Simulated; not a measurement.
# Au2CdPb3, r2SCAN: a self-consistent calculation at fixed positions

Program: an electronic-structure code (development build), plane waves with its own PAW datasets. The cell is a crystal's, with a point defect. It was generated, and needn't be a real material.

## Input

Lengths are in Å, energies in eV and positions fractional. Keys for the starting density, mixing and convergence are left out.

```yaml
crystal:
  lattice:
    - [0.006733, -0.095161, 5.463187]
    - [3.609987, -3.632898, 2.79758]
    - [3.453949, 3.483593, -2.788858]
  atoms:
    - { symbol: Au, position: [0.241593, 0.990265, 0.983273] }
    - { symbol: Au, position: [0.76573, 0.011698, 0.995546] }
    - { symbol: Cd, position: [0.694785, 0.517533, 0.820505] }
    - { symbol: Pb, position: [0.151504, 0.156819, 0.483006] }
    - { symbol: Pb, position: [0.322212, 0.505322, 0.164484] }
    - { symbol: Pb, position: [0.80284, 0.853702, 0.510375] }
kpoints:
  mp_grid: { grid: [4, 4, 4], shift: [0.0, 0.0, 0.5] }
magnetization:
  spin_polarized: false
scf:
  occupations: { method: cold, width: 0.0173 }
  lower_state_search: "off"
hamiltonian:
  pseudopotentials: { kind: paw }
  xc: r2scan
basis:
  ecutwfc: 500
```

## Result

- Free energy: -70357.0658 eV per cell, -11726.1776 eV per atom (its zero depends on the PAW datasets)
- Energy extrapolated to zero smearing: -70357.0658 eV per cell
- Valence electrons: 100
- k-points at the start of the run: 32
- Spin: not polarised

Electrons near each atom are the smooth valence density's integral over a sphere (radii in Å: Au 1.40, Cd 1.40, Pb 1.40). The spheres may overlap, only waves up to 11 Å⁻¹ are summed, and the values aren't ionic charges.

| Atom | Electrons |
|---|---|
| Au 1 | 18.05 |
| Au 2 | 18.08 |
| Cd 3 | 18.70 |
| Pb 4 | 12.12 |
| Pb 5 | 12.07 |
| Pb 6 | 12.13 |

Long-wave Fourier components of the smooth valence density, as its integral over the cell times exp(-iG·r), in electrons:

| h k l | d, Å | Re | Im |
|---|---|---|---|
| 0 1 0 | 5.084 | 16.4 | 1.64 |
| 0 0 1 | 4.873 | 22.6 | 7.69 |
| 1 1 -1 | 4.383 | -4.07 | -0.94 |
| 1 1 0 | 4.322 | 3.59 | -8.04 |
| 1 0 -1 | 4.316 | 10.4 | 2.10 |
| 1 0 0 | 4.238 | 1.40 | 7.47 |
| 0 1 1 | 3.530 | 3.22 | -3.24 |
| 0 1 -1 | 3.507 | 8.18 | 5.20 |
| 1 2 -1 | 2.797 | 31.8 | 1.22 |
| 1 2 0 | 2.787 | -14.1 | 5.45 |
| 1 -1 -1 | 2.745 | -25.4 | -6.30 |
| 2 1 -1 | 2.730 | 9.47 | -0.30 |
| 1 1 -2 | 2.724 | -24.7 | 4.59 |
| 1 -1 0 | 2.720 | 21.6 | -2.78 |

This state isn't known to be the ground state.
